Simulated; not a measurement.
# Li2B4C4, r2SCAN: a self-consistent calculation at fixed positions

Program: an electronic-structure code (development build), plane waves with its own PAW datasets. The cell is a slab in vacuum. It was generated, and needn't be a real material.

## Input

Lengths are in Å, energies in eV and positions fractional. Keys for the starting density, mixing and convergence are left out.

```yaml
crystal:
  lattice:
    - [5.888526, 0.0, 0.0]
    - [1.803799, 5.634072, 0.0]
    - [0.0, 0.0, 10.36764]
  atoms:
    - { symbol: Li, position: [0.205247, 0.201143, 0.198536] }
    - { symbol: Li, position: [0.707821, 0.701244, 0.198805] }
    - { symbol: B, position: [0.78066, 0.272434, 0.136798] }
    - { symbol: B, position: [0.071699, 0.837864, 0.201041] }
    - { symbol: B, position: [0.397471, 0.89591, 0.030806] }
    - { symbol: B, position: [0.348003, 0.564919, 0.201223] }
    - { symbol: C, position: [0.88142, 0.37928, 0.042602] }
    - { symbol: C, position: [0.871727, 0.037521, 0.199427] }
    - { symbol: C, position: [0.29598, 0.789691, 0.123826] }
    - { symbol: C, position: [0.545036, 0.36365, 0.201649] }
kpoints:
  mp_grid: { grid: [3, 3, 1], shift: [0.5, 0.5, 0.0] }
magnetization:
  spin_polarized: false
scf:
  occupations: { method: gaussian, width: 0.0143 }
  lower_state_search: "off"
hamiltonian:
  pseudopotentials: { kind: paw }
  xc: r2scan
basis:
  ecutwfc: 500
```

## Result

- Free energy: -2028.4997 eV per cell, -202.8500 eV per atom (its zero depends on the PAW datasets)
- Energy extrapolated to zero smearing: -2028.4984 eV per cell
- Valence electrons: 34
- k-points at the start of the run: 5
- Spin: not polarised

Electrons near each atom are the smooth valence density's integral over a sphere (radii in Å: Li 1.40, B 1.15, C 1.06). The spheres may overlap, only waves up to 11 Å⁻¹ are summed, and the values aren't ionic charges.

| Atom | Electrons |
|---|---|
| Li 1 | 2.60 |
| Li 2 | 2.60 |
| B 3 | 4.33 |
| B 4 | 3.68 |
| B 5 | 2.87 |
| B 6 | 3.68 |
| C 7 | 3.58 |
| C 8 | 4.08 |
| C 9 | 4.52 |
| C 10 | 4.08 |

Long-wave Fourier components of the smooth valence density, as its integral over the cell times exp(-iG·r), in electrons:

| h k l | d, Å | Re | Im |
|---|---|---|---|
| 0 0 1 | 10.368 | 17.0 | -24.0 |
| 0 1 0 | 5.634 | -0.01 | -0.49 |
| 1 0 0 | 5.608 | 0.05 | 0.53 |
| 0 0 2 | 5.184 | -8.14 | -17.5 |
| 0 1 1 | 4.950 | -0.40 | -0.41 |
| 0 1 -1 | 4.950 | 0.10 | -0.02 |
| 1 0 1 | 4.933 | 0.52 | 0.42 |
| 1 0 -1 | 4.933 | -0.04 | 0.06 |
| 1 1 0 | 4.767 | 9.51 | -4.17 |
| 1 1 1 | 4.331 | 3.92 | -13.5 |
| 1 1 -1 | 4.331 | 3.56 | 2.80 |
| 0 1 2 | 3.815 | -0.43 | -0.07 |
| 0 1 -2 | 3.815 | -0.69 | 0.29 |
| 1 0 2 | 3.807 | 0.52 | -0.08 |

This state isn't known to be the ground state.
